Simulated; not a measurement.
# F6CoSn, a composed functional: a self-consistent calculation at fixed positions

Program: an electronic-structure code (development build), plane waves with its own PAW datasets. The cell matches entry 1537435 of the Crystallography Open Database, at 1.048 times its volume per atom.

## Input

Lengths are in Å, energies in eV and positions fractional. Keys for the starting density, mixing and convergence are left out.

```yaml
crystal:
  lattice:
    - [2.64614788, 1.52775812, 4.71678525]
    - [-2.64614788, 1.52775812, 4.71678525]
    - [0.0, -3.05550609, 4.71678525]
  atoms:
    - { symbol: F, position: [0.421, 0.809, 0.019] }
    - { symbol: F, position: [0.019, 0.421, 0.809] }
    - { symbol: F, position: [0.809, 0.019, 0.421] }
    - { symbol: F, position: [0.579, 0.191, 0.981] }
    - { symbol: F, position: [0.981, 0.579, 0.191] }
    - { symbol: F, position: [0.191, 0.981, 0.579] }
    - { symbol: Co, position: [0.5, 0.5, 0.5] }
    - { symbol: Sn, position: [0.0, 0.0, 0.0] }
kpoints:
  mp_grid: { grid: [4, 4, 4], shift: [0.5, 0.5, 0.5] }
magnetization:
  spin_polarized: false
scf:
  occupations: { method: fermi_dirac }
  lower_state_search: "off"
hamiltonian:
  pseudopotentials: { kind: paw }
  xc: { exchange: { rpw86: 0.14, b88: 0.86 }, correlation: vwn5 }
basis:
  ecutwfc: 420
```

## Result

- Free energy: -16189.5925 eV per cell, -2023.6991 eV per atom (its zero depends on the PAW datasets)
- Energy extrapolated to zero smearing: -16189.4654 eV per cell
- Valence electrons: 73
- k-points at the start of the run: 12
- Spin: not polarised

Electrons near each atom are the smooth valence density's integral over a sphere (radii in Å: F 0.96, Co 1.39, Sn 1.40). The spheres may overlap, only waves up to 11 Å⁻¹ are summed, and the values aren't ionic charges.

| Atom | Electrons |
|---|---|
| F 1 | 6.68 |
| F 2 | 6.68 |
| F 3 | 6.68 |
| F 4 | 6.68 |
| F 5 | 6.68 |
| F 6 | 6.68 |
| Co 7 | 15.48 |
| Sn 8 | 12.59 |

Long-wave Fourier components of the smooth valence density, as its integral over the cell times exp(-iG·r), in electrons:

| h k l | d, Å | Re | Im |
|---|---|---|---|
| 1 1 1 | 4.717 | -3.75 | 0.00 |
| 0 0 1 | 4.360 | 1.94 | 0.00 |
| 0 1 0 | 4.360 | 1.94 | 0.00 |
| 1 0 0 | 4.360 | 1.94 | 0.00 |
| 1 1 0 | 3.847 | 18.9 | 0.00 |
| 1 0 1 | 3.847 | 18.9 | 0.00 |
| 0 1 1 | 3.847 | 18.9 | 0.00 |
| 2 1 1 | 2.800 | 23.1 | 0.00 |
| 1 2 1 | 2.800 | 23.1 | 0.00 |
| 1 1 2 | 2.800 | 23.1 | 0.00 |
| 0 1 -1 | 2.646 | 5.37 | 0.00 |
| 1 0 -1 | 2.646 | 5.37 | 0.00 |
| 1 -1 0 | 2.646 | 5.37 | 0.00 |
| 2 2 1 | 2.408 | -9.04 | 0.00 |

This state isn't known to be the ground state.
